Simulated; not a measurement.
# TbO2, PBEsol +U with spin-orbit coupling: a self-consistent calculation at fixed positions

Program: an electronic-structure code (development build), plane waves with its own PAW datasets. The cell is a known structure type with other elements put in, at an estimated volume. It was generated, and needn't be a real material.

## Input

Lengths are in Å, energies in eV and positions fractional. Keys for the starting density, mixing and convergence are left out.

```yaml
crystal:
  lattice:
    - [0.0, 2.63489244, 2.63489244]
    - [2.63489244, 0.0, 2.63489244]
    - [2.63489244, 2.63489244, 0.0]
  atoms:
    - { symbol: Tb, position: [0.0, 0.0, 0.0] }
    - { symbol: O, position: [0.25, 0.25, 0.25] }
    - { symbol: O, position: [0.75, 0.75, 0.75] }
kpoints:
  mp_grid: { grid: [6, 6, 6], shift: [0.0, 0.0, 0.0] }
magnetization:
  noncollinear: true
  spin_orbit: true
scf:
  occupations: { method: gaussian, width: 0.0492 }
hamiltonian:
  pseudopotentials: { kind: paw_fr }
  xc: pbesol
  hubbard:
    projectors: all-electron-ortho-atomic
    sites: [{ species: Tb, l: f, u_eff: 5.44 }]
basis:
  ecutwfc: 420
```

## Result

- Free energy: -10967.0745 eV per cell, -3655.6915 eV per atom (its zero depends on the PAW datasets)
- Energy extrapolated to zero smearing: -10967.0690 eV per cell
- Valence electrons: 31
- k-points at the start of the run: 112 (the crystal's symmetry wasn't imposed)
- Spin: spinor wavefunctions, with every site's spin moment under 0.01 μB

Electrons near each atom are the smooth valence density's integral over a sphere (radii in Å: Tb 1.40, O 0.95). The spheres may overlap, only waves up to 11 Å⁻¹ are summed, and the values aren't ionic charges.

| Atom | Electrons |
|---|---|
| Tb 1 | 17.06 |
| O 2 | 5.63 |
| O 3 | 5.63 |

Eigenvalues of the Hubbard occupation matrices (spin and orbital together):

- Tb 1 4f: 0.01 0.01 0.02 0.02 0.04 0.04 0.98 0.98 0.99 0.99 0.99 0.99 1.00 1.00

Long-wave Fourier components of the smooth valence density, as its integral over the cell times exp(-iG·r), in electrons:

| h k l | d, Å | Re | Im |
|---|---|---|---|
| 0 0 1 | 3.042 | 11.7 | 0.00 |
| 0 1 0 | 3.042 | 11.7 | 0.00 |
| 1 0 0 | 3.042 | 11.7 | 0.00 |
| 1 1 1 | 3.042 | 11.7 | 0.00 |
| 0 1 1 | 2.635 | 2.18 | 0.00 |
| 1 0 1 | 2.635 | 2.18 | 0.00 |
| 1 1 0 | 2.635 | 2.18 | 0.00 |
| 0 1 -1 | 1.863 | 12.2 | 0.00 |
| 1 0 -1 | 1.863 | 12.2 | 0.00 |
| 1 1 2 | 1.863 | 12.2 | 0.00 |
| 1 -1 0 | 1.863 | 12.2 | 0.00 |
| 1 2 1 | 1.863 | 12.2 | 0.00 |
| 2 1 1 | 1.863 | 12.2 | 0.00 |
| 0 1 2 | 1.589 | 5.16 | 0.00 |

A later search on this cell and these settings reached a state 1761 meV per atom lower, so the state above isn't the ground state. An open f shell has many self-consistent states, and a run often ends in a higher one.
